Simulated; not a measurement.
# H8Ba4, r2SCAN: a self-consistent calculation at fixed positions

Program: an electronic-structure code (development build), plane waves with its own PAW datasets. The cell is strained, with displaced atoms. It was generated, and needn't be a real material.

## Input

Lengths are in Å, energies in eV and positions fractional. Keys for the starting density, mixing and convergence are left out.

```yaml
crystal:
  lattice:
    - [6.64279, 0.000641, 0.006037]
    - [0.000393, 4.067673, 0.005613]
    - [0.006985, 0.010582, 7.6727]
  atoms:
    - { symbol: H, position: [0.011761, 0.26948, 0.152332] }
    - { symbol: H, position: [0.452624, 0.716799, 0.695778] }
    - { symbol: H, position: [0.537138, 0.285392, 0.346687] }
    - { symbol: H, position: [0.957426, 0.777464, 0.814701] }
    - { symbol: Ba, position: [0.249363, 0.277437, 0.887656] }
    - { symbol: Ba, position: [0.227922, 0.746457, 0.40962] }
    - { symbol: Ba, position: [0.756471, 0.24163, 0.608477] }
    - { symbol: Ba, position: [0.726618, 0.733028, 0.129249] }
    - { symbol: H, position: [0.620678, 0.229718, 0.931718] }
    - { symbol: H, position: [0.842775, 0.794827, 0.422807] }
    - { symbol: H, position: [0.136155, 0.206151, 0.576871] }
    - { symbol: H, position: [0.35196, 0.763683, 0.114509] }
kpoints:
  mp_grid: { grid: [3, 5, 3], shift: [0.0, 0.5, 0.5] }
magnetization:
  spin_polarized: false
scf:
  occupations: { method: fermi_dirac }
  lower_state_search: "off"
hamiltonian:
  pseudopotentials: { kind: paw }
  xc: r2scan
basis:
  ecutwfc: 500
```

## Result

- Free energy: -23992.4109 eV per cell, -1999.3676 eV per atom (its zero depends on the PAW datasets)
- Energy extrapolated to zero smearing: -23992.4109 eV per cell
- Valence electrons: 48
- k-points at the start of the run: 23
- Spin: not polarised

Electrons near each atom are the smooth valence density's integral over a sphere (radii in Å: H 0.66, Ba 1.40). The spheres may overlap, only waves up to 11 Å⁻¹ are summed, and the values aren't ionic charges.

| Atom | Electrons |
|---|---|
| H 1 | 0.63 |
| H 2 | 0.63 |
| H 3 | 0.64 |
| H 4 | 0.62 |
| Ba 5 | 7.37 |
| Ba 6 | 7.39 |
| Ba 7 | 7.38 |
| Ba 8 | 7.38 |
| H 9 | 0.67 |
| H 10 | 0.70 |
| H 11 | 0.70 |
| H 12 | 0.67 |

Long-wave Fourier components of the smooth valence density, as its integral over the cell times exp(-iG·r), in electrons:

| h k l | d, Å | Re | Im |
|---|---|---|---|
| 0 0 1 | 7.673 | -1.40 | 0.10 |
| 1 0 0 | 6.643 | 0.18 | 0.10 |
| 1 0 1 | 5.027 | -0.60 | 0.36 |
| 1 0 -1 | 5.018 | -3.39 | -0.65 |
| 0 1 0 | 4.068 | -0.94 | 0.04 |
| 0 0 2 | 3.836 | 3.45 | -0.58 |
| 0 1 1 | 3.598 | 9.10 | -0.44 |
| 0 1 -1 | 3.590 | -11.3 | -0.98 |
| 1 1 0 | 3.469 | 0.88 | 0.49 |
| 1 -1 0 | 3.469 | 0.47 | 0.94 |
| 1 0 2 | 3.325 | 13.2 | -0.96 |
| 2 0 0 | 3.321 | -13.5 | -1.69 |
| 1 0 -2 | 3.320 | -12.2 | -1.80 |
| 1 1 1 | 3.165 | -11.0 | -0.21 |

This state isn't known to be the ground state.
